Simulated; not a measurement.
# N2Zr2Br2, HSE06: a self-consistent calculation at fixed positions

Program: an electronic-structure code (development build), plane waves with its own PAW datasets. The cell is a known structure type with other elements put in, at an estimated volume. It was generated, and needn't be a real material.

## Input

Lengths are in Å, energies in eV and positions fractional. Keys for the starting density, mixing and convergence are left out.

```yaml
crystal:
  lattice:
    - [3.831592, 0.0, 0.0]
    - [0.0, 3.831592, 0.0]
    - [0.0, 0.0, 7.723418]
  atoms:
    - { symbol: "N", position: [0.0, 0.0, 0.0] }
    - { symbol: "N", position: [0.5, 0.5, 0.0] }
    - { symbol: Zr, position: [0.0, 0.5, 0.144] }
    - { symbol: Zr, position: [0.5, 0.0, 0.856] }
    - { symbol: Br, position: [0.0, 0.5, 0.65] }
    - { symbol: Br, position: [0.5, 0.0, 0.35] }
kpoints:
  mp_grid: { grid: [3, 3, 2], shift: [0, 0, 0] }
magnetization:
  spin_polarized: false
scf:
  occupations: { method: gaussian, width: 0.0989 }
hamiltonian:
  pseudopotentials: { kind: paw }
  xc: hse06
basis:
  ecutwfc: 420
```

## Result

The hybrid ran on the mesh above. Its free energy and density were then corrected to a 5×5×3 mesh, by adding the change that a PBE run showed between the two meshes.

- Free energy: -14718.7774 eV per cell, -2453.1296 eV per atom (its zero depends on the PAW datasets)
- Valence electrons: 48
- k-points at the start of the run: 6
- Spin: not polarised

Electrons near each atom are the smooth valence density's integral over a sphere (radii in Å: N 1.02, Zr 1.40, Br 1.40). The spheres may overlap, only waves up to 11 Å⁻¹ are summed, and the values aren't ionic charges.

| Atom | Electrons |
|---|---|
| N 1 | 4.97 |
| N 2 | 4.97 |
| Zr 3 | 9.94 |
| Zr 4 | 9.94 |
| Br 5 | 6.12 |
| Br 6 | 6.12 |

Long-wave Fourier components of the smooth valence density, as the integral over the cell of the density times exp(-iG·r), in electrons:

| h k l | d, Å | Re | Im |
|---|---|---|---|
| 0 0 1 | 7.723 | 15.4 | 0.00 |
| 0 0 2 | 3.862 | 2.54 | 0.00 |
| 0 1 1 | 3.432 | 0.00 | 4.54 |
| 0 1 -1 | 3.432 | 0.00 | -4.54 |
| 1 0 1 | 3.432 | 0.00 | -4.54 |
| 1 0 -1 | 3.432 | 0.00 | 4.54 |
| 0 1 2 | 2.720 | 0.00 | 14.6 |
| 0 1 -2 | 2.720 | 0.00 | -14.6 |
| 1 0 2 | 2.720 | 0.00 | -14.6 |
| 1 0 -2 | 2.720 | 0.00 | 14.6 |
| 1 1 0 | 2.709 | -8.33 | 0.00 |
| 1 -1 0 | 2.709 | -8.33 | 0.00 |
| 0 0 3 | 2.575 | 0.96 | 0.00 |
| 1 1 1 | 2.557 | 2.49 | 0.00 |

This state isn't known to be the ground state.
